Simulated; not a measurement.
# Sn10Li4, r2SCAN: a self-consistent calculation at fixed positions

Program: an electronic-structure code (development build), plane waves with its own PAW datasets. The cell is strained, with displaced atoms. It was generated, and needn't be a real material.

## Input

Lengths are in Å, energies in eV and positions fractional. Keys for the starting density, mixing and convergence are left out.

```yaml
crystal:
  lattice:
    - [9.968618, -0.02098, -0.113979]
    - [-0.02098, 9.905399, -0.186473]
    - [-0.034669, -0.056719, 3.023824]
  atoms:
    - { symbol: Sn, position: [0.2965, 0.418751, 0.016562] }
    - { symbol: Sn, position: [0.572371, 0.30553, 0.018244] }
    - { symbol: Sn, position: [0.710077, 0.573396, 0.993784] }
    - { symbol: Sn, position: [0.434603, 0.706199, 0.005914] }
    - { symbol: Sn, position: [0.806155, 0.072456, 0.985627] }
    - { symbol: Sn, position: [0.055615, 0.185397, 0.052601] }
    - { symbol: Sn, position: [0.194445, 0.92765, 0.02856] }
    - { symbol: Sn, position: [0.936397, 0.807352, 0.035404] }
    - { symbol: Li, position: [0.16435, 0.670124, 0.445784] }
    - { symbol: Li, position: [0.348613, 0.181322, 0.450081] }
    - { symbol: Li, position: [0.824917, 0.320332, 0.527806] }
    - { symbol: Li, position: [0.667781, 0.838311, 0.527988] }
    - { symbol: Sn, position: [0.994196, 0.504108, 0.029751] }
    - { symbol: Sn, position: [0.489083, 0.994456, 0.024197] }
kpoints:
  mp_grid: { grid: [2, 2, 6], shift: [0.0, 0.0, 0.5] }
magnetization:
  spin_polarized: false
scf:
  occupations: { method: gaussian, width: 0.0105 }
  lower_state_search: "off"
hamiltonian:
  pseudopotentials: { kind: paw }
  xc: r2scan
basis:
  ecutwfc: 500
```

## Result

- Free energy: -61207.5085 eV per cell, -4371.9649 eV per atom (its zero depends on the PAW datasets)
- Energy extrapolated to zero smearing: -61207.5085 eV per cell
- Valence electrons: 152
- k-points at the start of the run: 12
- Spin: not polarised

Electrons near each atom are the smooth valence density's integral over a sphere (radii in Å: Sn 1.40, Li 1.40). The spheres may overlap, only waves up to 11 Å⁻¹ are summed, and the values aren't ionic charges.

| Atom | Electrons |
|---|---|
| Sn 1 | 12.26 |
| Sn 2 | 12.29 |
| Sn 3 | 12.30 |
| Sn 4 | 12.27 |
| Sn 5 | 12.35 |
| Sn 6 | 12.33 |
| Sn 7 | 12.34 |
| Sn 8 | 12.32 |
| Li 9 | 2.75 |
| Li 10 | 2.79 |
| Li 11 | 2.76 |
| Li 12 | 2.72 |
| Sn 13 | 12.34 |
| Sn 14 | 12.36 |

Long-wave Fourier components of the smooth valence density, as its integral over the cell times exp(-iG·r), in electrons:

| h k l | d, Å | Re | Im |
|---|---|---|---|
| 1 0 0 | 9.967 | 2.31 | 1.10 |
| 0 1 0 | 9.900 | 2.24 | 0.49 |
| 1 -1 0 | 7.041 | 1.01 | -1.98 |
| 1 1 0 | 7.007 | 2.58 | -1.67 |
| 2 0 0 | 4.983 | 12.4 | 3.40 |
| 0 2 0 | 4.950 | 9.10 | 1.54 |
| 2 -1 0 | 4.460 | 14.0 | -0.07 |
| 2 1 0 | 4.442 | -7.54 | 2.03 |
| 1 -2 0 | 4.442 | -13.0 | 3.89 |
| 1 2 0 | 4.425 | 18.5 | -3.74 |
| 2 -2 0 | 3.521 | -17.8 | 1.36 |
| 2 2 0 | 3.503 | -15.2 | -0.75 |
| 3 0 0 | 3.322 | 0.43 | -1.69 |
| 0 3 0 | 3.300 | -0.31 | -0.13 |

This state isn't known to be the ground state.
